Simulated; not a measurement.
# CrO3Bi, PBE +U: a self-consistent calculation at fixed positions

Program: an electronic-structure code (development build), plane waves with its own PAW datasets. The cell is a known structure type with other elements put in, at an estimated volume. It was generated, and needn't be a real material.

## Input

Lengths are in Å, energies in eV and positions fractional. Keys for the starting density, mixing and convergence are left out.

```yaml
crystal:
  lattice:
    - [4.00941578, 0.0, 0.0]
    - [0.0, 4.00941578, 0.0]
    - [0.0, 0.0, 4.00941578]
  atoms:
    - { symbol: Cr, position: [0.0, 0.0, 0.0], spin: 3.0 }
    - { symbol: O, position: [0.5, 0.0, 0.0] }
    - { symbol: O, position: [0.0, 0.5, 0.0] }
    - { symbol: O, position: [0.0, 0.0, 0.5] }
    - { symbol: Bi, position: [0.5, 0.5, 0.5] }
kpoints:
  mp_grid: { grid: [5, 5, 5], shift: [0.5, 0.5, 0.5] }
magnetization:
  spin_polarized: true
scf:
  occupations: { method: fermi_dirac, width: 0.0283 }
hamiltonian:
  pseudopotentials: { kind: paw }
  xc: pbe
  hubbard:
    projectors: all-electron-ortho-atomic
    sites: [{ species: Cr, l: d, u_eff: 1.53 }]
basis:
  ecutwfc: 420
```

## Result

- Free energy: -17475.0104 eV per cell, -3495.0021 eV per atom (its zero depends on the PAW datasets)
- Energy extrapolated to zero smearing: -17475.0104 eV per cell
- Valence electrons: 47
- k-points at the start of the run: 10
- Spin: collinear
- Total spin moment of the cell: about 3.0 μB

Electrons near each atom are the smooth valence density's integral over a sphere (radii in Å: Cr 1.40, O 0.95, Bi 1.40). The spheres may overlap, only waves up to 11 Å⁻¹ are summed, and the values aren't ionic charges. The spin moments are the program's own, from other spheres that don't overlap.

| Atom | Electrons | Spin moment, μB |
|---|---|---|
| Cr 1 | 13.90 | 2.39 |
| O 2 | 5.62 | 0.00 |
| O 3 | 5.62 | 0.00 |
| O 4 | 5.62 | 0.00 |
| Bi 5 | 12.32 | 0.05 |

Eigenvalues of the Hubbard occupation matrices (spin up; spin down):

- Cr 1 3d: 0.31 0.31 0.98 0.98 0.98; 0.10 0.10 0.10 0.24 0.24

Long-wave Fourier components of the smooth valence density, as the integral over the cell of the density times exp(-iG·r), in electrons:

| h k l | d, Å | Re | Im |
|---|---|---|---|
| 0 0 1 | 4.009 | 6.04 | 0.00 |
| 0 1 0 | 4.009 | 6.04 | 0.00 |
| 1 0 0 | 4.009 | 6.04 | 0.00 |
| 0 1 1 | 2.835 | 11.9 | 0.00 |
| 0 1 -1 | 2.835 | 11.9 | 0.00 |
| 1 0 1 | 2.835 | 11.9 | 0.00 |
| 1 0 -1 | 2.835 | 11.9 | 0.00 |
| 1 1 0 | 2.835 | 11.9 | 0.00 |
| 1 -1 0 | 2.835 | 11.9 | 0.00 |
| 1 1 1 | 2.315 | -8.82 | 0.00 |
| 1 1 -1 | 2.315 | -8.82 | 0.00 |
| 1 -1 1 | 2.315 | -8.82 | 0.00 |
| 1 -1 -1 | 2.315 | -8.82 | 0.00 |
| 0 0 2 | 2.005 | 20.1 | 0.00 |

This state isn't known to be the ground state.
